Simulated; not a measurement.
# Ni4Sb4Se4, a composed functional: a self-consistent calculation at fixed positions

Program: an electronic-structure code (development build), plane waves with its own PAW datasets. The cell matches entry 9012261 of the Crystallography Open Database, at 0.983 times its volume per atom.

## Input

Lengths are in Å, energies in eV and positions fractional. Keys for the starting density, mixing and convergence are left out.

```yaml
crystal:
  lattice:
    - [6.05236288, 0.0, 0.0]
    - [0.0, 6.05236288, 0.0]
    - [0.0, 0.0, 6.05236288]
  atoms:
    - { symbol: Ni, position: [0.9871, 0.9871, 0.9871] }
    - { symbol: Ni, position: [0.5129, 0.0129, 0.4871] }
    - { symbol: Ni, position: [0.4871, 0.5129, 0.0129] }
    - { symbol: Ni, position: [0.0129, 0.4871, 0.5129] }
    - { symbol: Sb, position: [0.6278, 0.6278, 0.6278] }
    - { symbol: Sb, position: [0.8722, 0.3722, 0.1278] }
    - { symbol: Sb, position: [0.1278, 0.8722, 0.3722] }
    - { symbol: Sb, position: [0.3722, 0.1278, 0.8722] }
    - { symbol: Se, position: [0.3784, 0.3784, 0.3784] }
    - { symbol: Se, position: [0.1216, 0.6216, 0.8784] }
    - { symbol: Se, position: [0.8784, 0.1216, 0.6216] }
    - { symbol: Se, position: [0.6216, 0.8784, 0.1216] }
kpoints:
  mp_grid: { grid: [3, 3, 3], shift: [0.0, 0.0, 0.0] }
magnetization:
  spin_polarized: false
scf:
  occupations: { method: fermi_dirac }
  lower_state_search: "off"
hamiltonian:
  pseudopotentials: { kind: paw }
  xc: { exchange: { rpw86: 0.21, b88: 0.79 }, correlation: lyp }
basis:
  ecutwfc: 420
```

## Result

- Free energy: -71379.8539 eV per cell, -5948.3212 eV per atom (its zero depends on the PAW datasets)
- Energy extrapolated to zero smearing: -71379.7404 eV per cell
- Valence electrons: 196
- k-points at the start of the run: 4
- Spin: not polarised

Electrons near each atom are the smooth valence density's integral over a sphere (radii in Å: Ni 1.38, Sb 1.40, Se 1.40). The spheres may overlap, only waves up to 11 Å⁻¹ are summed, and the values aren't ionic charges.

| Atom | Electrons |
|---|---|
| Ni 1 | 17.88 |
| Ni 2 | 17.88 |
| Ni 3 | 17.88 |
| Ni 4 | 17.88 |
| Sb 5 | 13.21 |
| Sb 6 | 13.21 |
| Sb 7 | 13.21 |
| Sb 8 | 13.21 |
| Se 9 | 15.20 |
| Se 10 | 15.20 |
| Se 11 | 15.20 |
| Se 12 | 15.20 |

Long-wave Fourier components of the smooth valence density, as its integral over the cell times exp(-iG·r), in electrons:

| h k l | d, Å | Re | Im |
|---|---|---|---|
| 0 1 1 | 4.280 | 0.00 | 8.56 |
| 0 1 -1 | 4.280 | 0.00 | 8.56 |
| 1 0 1 | 4.280 | 0.00 | 8.56 |
| 1 0 -1 | 4.280 | 0.00 | -8.56 |
| 1 1 0 | 4.280 | 0.00 | 8.56 |
| 1 -1 0 | 4.280 | 0.00 | 8.56 |
| 1 1 1 | 3.494 | 26.6 | 0.94 |
| 1 1 -1 | 3.494 | 26.6 | -0.94 |
| 1 -1 1 | 3.494 | 26.6 | -0.94 |
| 1 -1 -1 | 3.494 | 26.6 | 0.94 |
| 0 0 2 | 3.026 | 54.8 | 0.00 |
| 0 2 0 | 3.026 | 54.8 | 0.00 |
| 2 0 0 | 3.026 | 54.8 | 0.00 |
| 0 1 2 | 2.707 | 0.00 | 1.34 |

This state isn't known to be the ground state.
